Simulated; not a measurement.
# MgInAu2, a composed functional: a self-consistent calculation at fixed positions

Program: an electronic-structure code (development build), plane waves with its own PAW datasets. The cell is a known structure type with other elements put in, then strained and with its atoms displaced. It was generated, and needn't be a real material.

## Input

Lengths are in Å, energies in eV and positions fractional. Keys for the starting density, mixing and convergence are left out.

```yaml
crystal:
  lattice:
    - [-0.033514, 3.223903, 3.37625]
    - [3.276313, -0.017899, 3.360635]
    - [3.233997, 3.165972, 0.024418]
  atoms:
    - { symbol: Mg, position: [0.531776, 0.550627, 0.487326] }
    - { symbol: In, position: [0.977767, 0.040992, 0.013053] }
    - { symbol: Au, position: [0.260996, 0.188983, 0.29267] }
    - { symbol: Au, position: [0.743654, 0.755693, 0.734491] }
kpoints:
  mp_grid: { grid: [5, 5, 5], shift: [0.5, 0.5, 0.5] }
magnetization:
  spin_polarized: false
scf:
  occupations: { method: fermi_dirac, width: 0.0116 }
  lower_state_search: "off"
hamiltonian:
  pseudopotentials: { kind: paw }
  xc: { exchange: pbe, correlation: pbe }
basis:
  ecutwfc: 420
```

## Result

- Free energy: -33820.9884 eV per cell, -8455.2471 eV per atom (its zero depends on the PAW datasets)
- Energy extrapolated to zero smearing: -33820.9881 eV per cell
- Valence electrons: 61
- k-points at the start of the run: 63
- Spin: not polarised

Electrons near each atom are the smooth valence density's integral over a sphere (radii in Å: Mg 1.40, In 1.40, Au 1.40). The spheres may overlap, only waves up to 11 Å⁻¹ are summed, and the values aren't ionic charges.

| Atom | Electrons |
|---|---|
| Mg 1 | 9.25 |
| In 2 | 11.67 |
| Au 3 | 18.01 |
| Au 4 | 17.99 |

Long-wave Fourier components of the smooth valence density, as its integral over the cell times exp(-iG·r), in electrons:

| h k l | d, Å | Re | Im |
|---|---|---|---|
| 1 0 0 | 3.825 | -0.23 | 2.85 |
| 0 1 0 | 3.800 | 7.01 | 1.19 |
| 1 1 1 | 3.770 | 2.52 | 1.61 |
| 0 0 1 | 3.733 | -3.84 | -0.92 |
| 1 1 0 | 3.356 | -10.4 | -8.77 |
| 0 1 1 | 3.271 | -10.3 | -6.73 |
| 1 0 1 | 3.203 | -8.76 | 2.00 |
| 1 2 1 | 2.346 | 26.7 | -2.55 |
| 1 0 -1 | 2.339 | 29.3 | 0.79 |
| 2 1 1 | 2.331 | 28.4 | -3.02 |
| 1 -1 0 | 2.316 | 28.1 | -0.22 |
| 0 1 -1 | 2.303 | 26.8 | 0.72 |
| 1 1 2 | 2.262 | 27.7 | -3.89 |
| 2 1 0 | 2.020 | -0.98 | 3.73 |

This state isn't known to be the ground state.
